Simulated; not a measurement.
# Nd4S8Cu4, r2SCAN: a self-consistent calculation at fixed positions

Program: an electronic-structure code (development build), plane waves with its own PAW datasets. The cell is strained, with displaced atoms. It was generated, and needn't be a real material.

## Input

Lengths are in Å, energies in eV and positions fractional. Keys for the starting density, mixing and convergence are left out.

```yaml
crystal:
  lattice:
    - [6.660756, -0.033598, -0.175084]
    - [-0.036976, 7.06501, -0.080893]
    - [-1.216873, -0.070894, 6.641505]
  atoms:
    - { symbol: Nd, position: [0.813985, 0.031477, 0.174761] }
    - { symbol: Nd, position: [0.205049, 0.548108, 0.32873] }
    - { symbol: Nd, position: [0.212746, 0.929731, 0.809336] }
    - { symbol: Nd, position: [0.809463, 0.445854, 0.699706] }
    - { symbol: S, position: [0.41429, 0.624071, 0.659793] }
    - { symbol: S, position: [0.583804, 0.05357, 0.800899] }
    - { symbol: S, position: [0.610274, 0.376985, 0.261888] }
    - { symbol: S, position: [0.396581, 0.894369, 0.21468] }
    - { symbol: Cu, position: [0.373391, 0.160537, 0.428859] }
    - { symbol: Cu, position: [0.556717, 0.633251, 0.058632] }
    - { symbol: Cu, position: [0.619167, 0.82757, 0.575454] }
    - { symbol: Cu, position: [0.43177, 0.324102, 0.91588] }
    - { symbol: S, position: [0.134897, 0.251044, 0.534642] }
    - { symbol: S, position: [0.919727, 0.737983, 0.007902] }
    - { symbol: S, position: [0.924609, 0.792039, 0.519636] }
    - { symbol: S, position: [0.037242, 0.275699, 0.977487] }
kpoints:
  mp_grid: { grid: [3, 3, 3], shift: [0.5, 0.5, 0.0] }
magnetization:
  spin_polarized: false
scf:
  occupations: { method: fermi_dirac }
  lower_state_search: standard
hamiltonian:
  pseudopotentials: { kind: paw }
  xc: r2scan
basis:
  ecutwfc: 500
```

## Result

- Free energy: -63162.9282 eV per cell, -3947.6830 eV per atom (its zero depends on the PAW datasets)
- Energy extrapolated to zero smearing: -63162.2124 eV per cell
- Valence electrons: 180
- k-points at the start of the run: 14
- Spin: not polarised

Electrons near each atom are the smooth valence density's integral over a sphere (radii in Å: Nd 1.40, S 1.32, Cu 1.40). The spheres may overlap, only waves up to 11 Å⁻¹ are summed, and the values aren't ionic charges.

| Atom | Electrons |
|---|---|
| Nd 1 | 11.57 |
| Nd 2 | 11.62 |
| Nd 3 | 11.59 |
| Nd 4 | 11.56 |
| S 5 | 5.67 |
| S 6 | 5.57 |
| S 7 | 5.42 |
| S 8 | 5.45 |
| Cu 9 | 18.84 |
| Cu 10 | 18.52 |
| Cu 11 | 19.02 |
| Cu 12 | 18.44 |
| S 13 | 5.73 |
| S 14 | 5.50 |
| S 15 | 5.58 |
| S 16 | 5.48 |

Long-wave Fourier components of the smooth valence density, as the integral over the cell of the density times exp(-iG·r), in electrons:

| h k l | d, Å | Re | Im |
|---|---|---|---|
| 0 1 0 | 7.063 | -0.56 | 1.67 |
| 0 0 1 | 6.606 | 0.27 | 5.55 |
| 1 0 0 | 6.520 | -43.1 | -2.84 |
| 1 0 -1 | 5.208 | -0.35 | 7.56 |
| 0 1 -1 | 4.882 | -14.0 | -2.93 |
| 1 -1 0 | 4.826 | 25.8 | -1.25 |
| 0 1 1 | 4.769 | -16.4 | -2.34 |
| 1 1 0 | 4.756 | -17.7 | -0.93 |
| 1 0 1 | 4.225 | -8.55 | 4.11 |
| 1 1 -1 | 4.205 | 20.0 | 4.66 |
| 1 -1 -1 | 4.178 | 1.06 | -1.46 |
| 1 -1 1 | 3.666 | 27.4 | -4.20 |
| 1 1 1 | 3.588 | 46.5 | -4.25 |
| 0 2 0 | 3.532 | -11.0 | 2.91 |

This state isn't known to be the ground state. Spin polarisation was switched off, and a magnetic state may lie much lower.
